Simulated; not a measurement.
# I2Pd5Al, r2SCAN: a self-consistent calculation at fixed positions

Program: an electronic-structure code (development build), plane waves with its own PAW datasets. The cell is a crystal's, with a point defect. It was generated, and needn't be a real material.

## Input

Lengths are in Å, energies in eV and positions fractional. Keys for the starting density, mixing and convergence are left out.

```yaml
crystal:
  lattice:
    - [0.015756, 4.068626, -0.009532]
    - [4.045324, 0.015756, -0.032322]
    - [2.10855, 2.065195, -9.825823]
  atoms:
    - { symbol: I, position: [0.991393, 0.994599, 0.993565] }
    - { symbol: Pd, position: [0.191461, 0.196109, 0.623157] }
    - { symbol: I, position: [0.772421, 0.779837, 0.381406] }
    - { symbol: Pd, position: [0.600815, 0.124031, 0.836315] }
    - { symbol: Pd, position: [0.074048, 0.575423, 0.808004] }
    - { symbol: Pd, position: [0.431044, 0.905255, 0.188119] }
    - { symbol: Pd, position: [0.904294, 0.419438, 0.17607] }
    - { symbol: Al, position: [0.498962, 0.498164, 0.007531] }
kpoints:
  mp_grid: { grid: [5, 5, 2], shift: [0.5, 0.0, 0.5] }
magnetization:
  spin_polarized: false
scf:
  occupations: { method: fermi_dirac }
  lower_state_search: "off"
hamiltonian:
  pseudopotentials: { kind: paw }
  xc: r2scan
basis:
  ecutwfc: 500
```

## Result

- Free energy: -50522.5118 eV per cell, -6315.3140 eV per atom (its zero depends on the PAW datasets)
- Energy extrapolated to zero smearing: -50522.4356 eV per cell
- Valence electrons: 127
- k-points at the start of the run: 25
- Spin: not polarised

Electrons near each atom are the smooth valence density's integral over a sphere (radii in Å: I 1.40, Pd 1.40, Al 1.40). The spheres may overlap, only waves up to 11 Å⁻¹ are summed, and the values aren't ionic charges.

| Atom | Electrons |
|---|---|
| I 1 | 15.44 |
| Pd 2 | 17.03 |
| I 3 | 15.11 |
| Pd 4 | 17.57 |
| Pd 5 | 17.41 |
| Pd 6 | 17.48 |
| Pd 7 | 17.50 |
| Al 8 | 2.34 |

Long-wave Fourier components of the smooth valence density, as its integral over the cell times exp(-iG·r), in electrons:

| h k l | d, Å | Re | Im |
|---|---|---|---|
| 0 0 1 | 9.804 | 23.6 | 1.22 |
| 0 0 2 | 4.902 | -21.8 | 0.06 |
| 1 0 1 | 3.987 | 22.9 | 10.7 |
| 1 0 0 | 3.980 | 17.8 | 3.92 |
| 0 1 1 | 3.974 | 26.6 | -2.64 |
| 0 1 0 | 3.949 | 14.7 | -3.00 |
| 0 1 2 | 3.464 | -5.04 | 0.23 |
| 1 0 2 | 3.461 | -15.2 | -2.33 |
| 1 0 -1 | 3.447 | -11.4 | -1.82 |
| 0 1 -1 | 3.415 | -13.9 | -1.14 |
| 0 0 3 | 3.268 | -20.6 | 3.77 |
| 1 1 1 | 2.880 | -13.7 | 7.37 |
| 1 -1 0 | 2.857 | -13.7 | -0.01 |
| 0 1 3 | 2.838 | 31.2 | 11.2 |

This state isn't known to be the ground state.
